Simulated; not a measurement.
# Ag4Cd8Ga4S16, r2SCAN: a self-consistent calculation at fixed positions

Program: an electronic-structure code (development build), plane waves with its own PAW datasets. The cell is a slab in vacuum. It was generated, and needn't be a real material.

## Input

Lengths are in Å, energies in eV and positions fractional. Keys for the starting density, mixing and convergence are left out.

```yaml
crystal:
  lattice:
    - [6.545939, 0.0, 0.0]
    - [0.292717, -7.047797, 0.0]
    - [0.0, 0.0, 31.52468634]
  atoms:
    - { symbol: Ag, position: [0.512068, 0.335902, 0.33436623] }
    - { symbol: Ag, position: [0.546844, 0.327676, 0.59626396] }
    - { symbol: Ag, position: [0.002804, 0.664823, 0.46368813] }
    - { symbol: Ag, position: [0.043888, 0.658572, 0.73037004] }
    - { symbol: Cd, position: [0.538552, 0.833241, 0.39594529] }
    - { symbol: Cd, position: [0.541644, 0.847645, 0.66366824] }
    - { symbol: Cd, position: [0.02201, 0.168441, 0.39574311] }
    - { symbol: Cd, position: [0.058273, 0.131596, 0.6570113] }
    - { symbol: Cd, position: [0.498716, 0.826646, 0.27505954] }
    - { symbol: Cd, position: [0.547111, 0.796676, 0.53194395] }
    - { symbol: Cd, position: [0.000262, 0.183206, 0.27005573] }
    - { symbol: Cd, position: [0.027295, 0.127813, 0.53595112] }
    - { symbol: Ga, position: [0.533591, 0.308384, 0.46616981] }
    - { symbol: Ga, position: [0.566294, 0.29755, 0.72426652] }
    - { symbol: Ga, position: [0.014227, 0.657519, 0.33406019] }
    - { symbol: Ga, position: [0.061983, 0.657921, 0.59280864] }
    - { symbol: S, position: [0.406106, 0.15639, 0.40055029] }
    - { symbol: S, position: [0.468975, 0.169118, 0.66948236] }
    - { symbol: S, position: [0.955445, 0.846696, 0.39877981] }
    - { symbol: S, position: [0.963632, 0.792583, 0.66026524] }
    - { symbol: S, position: [0.376625, 0.146854, 0.26962996] }
    - { symbol: S, position: [0.410895, 0.17402, 0.52970885] }
    - { symbol: S, position: [0.925944, 0.793599, 0.27324862] }
    - { symbol: S, position: [0.939635, 0.838315, 0.53573942] }
    - { symbol: S, position: [0.381314, 0.676703, 0.34178591] }
    - { symbol: S, position: [0.423305, 0.703186, 0.59327167] }
    - { symbol: S, position: [0.915835, 0.328795, 0.46324174] }
    - { symbol: S, position: [0.919918, 0.329802, 0.72602114] }
    - { symbol: S, position: [0.419637, 0.626441, 0.46394105] }
    - { symbol: S, position: [0.414094, 0.620381, 0.72380983] }
    - { symbol: S, position: [0.907609, 0.374805, 0.33783901] }
    - { symbol: S, position: [0.907296, 0.38069, 0.596593] }
kpoints:
  mp_grid: { grid: [3, 3, 1], shift: [0.5, 0.0, 0.0] }
magnetization:
  spin_polarized: false
scf:
  occupations: { method: gaussian, width: 0.1871 }
  lower_state_search: "off"
hamiltonian:
  pseudopotentials: { kind: paw }
  xc: r2scan
efield:
  axis: 3
  dipole_correction: true
basis:
  ecutwfc: 500
```

## Result

- Free energy: -126228.8389 eV per cell, -3944.6512 eV per atom (its zero depends on the PAW datasets)
- Energy extrapolated to zero smearing: -126228.8384 eV per cell
- Valence electrons: 384
- k-points at the start of the run: 5
- Spin: not polarised

Electrons near each atom are the smooth valence density's integral over a sphere (radii in Å: Ag 1.40, Cd 1.40, Ga 1.40, S 1.32). The spheres may overlap, only waves up to 11 Å⁻¹ are summed, and the values aren't ionic charges.

| Atom | Electrons |
|---|---|
| Ag 1 | 18.03 |
| Ag 2 | 18.04 |
| Ag 3 | 18.07 |
| Ag 4 | 18.05 |
| Cd 5 | 18.83 |
| Cd 6 | 18.76 |
| Cd 7 | 18.91 |
| Cd 8 | 18.59 |
| Cd 9 | 18.68 |
| Cd 10 | 18.84 |
| Cd 11 | 18.57 |
| Cd 12 | 18.90 |
| Ga 13 | 11.91 |
| Ga 14 | 12.15 |
| Ga 15 | 12.30 |
| Ga 16 | 12.12 |
| S 17 | 5.41 |
| S 18 | 5.60 |
| S 19 | 5.44 |
| S 20 | 5.36 |
| S 21 | 5.34 |
| S 22 | 5.34 |
| S 23 | 5.28 |
| S 24 | 5.61 |
| S 25 | 5.50 |
| S 26 | 5.51 |
| S 27 | 5.34 |
| S 28 | 5.25 |
| S 29 | 5.31 |
| S 30 | 5.27 |
| S 31 | 5.50 |
| S 32 | 5.40 |

Long-wave Fourier components of the smooth valence density, as the integral over the cell of the density times exp(-iG·r), in electrons:

| h k l | d, Å | Re | Im |
|---|---|---|---|
| 0 0 1 | 31.525 | -234 | -7.09 |
| 0 0 2 | 15.762 | -18.1 | 0.99 |
| 0 0 3 | 10.508 | 83.5 | 8.22 |
| 0 0 4 | 7.881 | 9.78 | -6.60 |
| 0 1 0 | 7.048 | 14.2 | 3.68 |
| 0 1 1 | 6.878 | -14.5 | -17.9 |
| 0 1 -1 | 6.878 | -4.71 | 11.7 |
| 1 0 0 | 6.540 | 2.93 | 1.28 |
| 0 1 2 | 6.434 | -0.66 | -4.34 |
| 0 1 -2 | 6.434 | 0.76 | 11.9 |
| 1 0 1 | 6.404 | -0.78 | 0.29 |
| 1 0 -1 | 6.404 | 0.58 | -6.77 |
| 0 0 5 | 6.305 | -43.4 | 2.19 |
| 1 0 2 | 6.041 | 0.37 | 7.36 |

This state isn't known to be the ground state.
